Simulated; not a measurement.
# Bi2O2Cu2, LC-ωPBE: a self-consistent calculation at fixed positions

Program: an electronic-structure code (development build), plane waves with its own PAW datasets. The cell is a known structure type with other elements put in, at an estimated volume. It was generated, and needn't be a real material.

## Input

Lengths are in Å, energies in eV and positions fractional. Keys for the starting density, mixing and convergence are left out.

```yaml
crystal:
  lattice:
    - [3.62624315, 0.0, 0.0]
    - [0.0, 3.62624315, 0.0]
    - [0.0, 0.0, 6.86066175]
  atoms:
    - { symbol: Bi, position: [0.25, 0.25, 0.1714] }
    - { symbol: Bi, position: [0.75, 0.75, 0.8286] }
    - { symbol: O, position: [0.25, 0.75, 0.0] }
    - { symbol: O, position: [0.75, 0.25, 0.0] }
    - { symbol: Cu, position: [0.25, 0.25, 0.6459], spin: 1.0 }
    - { symbol: Cu, position: [0.75, 0.75, 0.3541], spin: 1.0 }
kpoints:
  mp_grid: { grid: [3, 3, 2], shift: [0, 0, 0] }
magnetization:
  spin_polarized: true
scf:
  occupations: { method: fermi_dirac }
hamiltonian:
  pseudopotentials: { kind: paw }
  xc: lc_wpbe
basis:
  ecutwfc: 420
```

## Result

The hybrid ran on the mesh above. Its free energy and density were then corrected to a 5×5×3 mesh, by adding the change that a PBE run showed between the two meshes.

- Free energy: -39151.7347 eV per cell, -6525.2891 eV per atom (its zero depends on the PAW datasets)
- Valence electrons: 80
- k-points at the start of the run: 6
- Spin: collinear
- Total spin moment of the cell: about -0.1 μB

Electrons near each atom are the smooth valence density's integral over a sphere (radii in Å: Bi 1.40, O 0.95, Cu 1.40). The spheres may overlap, only waves up to 11 Å⁻¹ are summed, and the values aren't ionic charges. The spin moments are the program's own, from other spheres that don't overlap.

| Atom | Electrons | Spin moment, μB |
|---|---|---|
| Bi 1 | 12.96 | 0.00 |
| Bi 2 | 12.96 | 0.00 |
| O 3 | 5.88 | -0.01 |
| O 4 | 5.88 | -0.01 |
| Cu 5 | 18.39 | -0.03 |
| Cu 6 | 18.39 | -0.03 |

Long-wave Fourier components of the smooth valence density, as its integral over the cell times exp(-iG·r), in electrons:

| h k l | d, Å | Re | Im |
|---|---|---|---|
| 0 0 1 | 6.861 | 1.70 | 0.00 |
| 0 0 2 | 3.430 | -8.44 | 0.00 |
| 0 1 1 | 3.206 | 9.11 | 0.00 |
| 0 1 -1 | 3.206 | -9.11 | 0.00 |
| 1 0 1 | 3.206 | 9.11 | 0.00 |
| 1 0 -1 | 3.206 | -9.11 | 0.00 |
| 1 1 0 | 2.564 | -31.9 | 0.00 |
| 1 -1 0 | 2.564 | 31.9 | 0.00 |
| 0 1 2 | 2.492 | -36.1 | 0.00 |
| 0 1 -2 | 2.492 | 36.1 | 0.00 |
| 1 0 2 | 2.492 | -36.1 | 0.00 |
| 1 0 -2 | 2.492 | 36.1 | 0.00 |
| 1 1 1 | 2.402 | 17.7 | 0.00 |
| 1 1 -1 | 2.402 | 17.7 | 0.00 |

A later search on this cell and these settings reached a state 12 meV per atom lower, so the state above isn't the ground state.
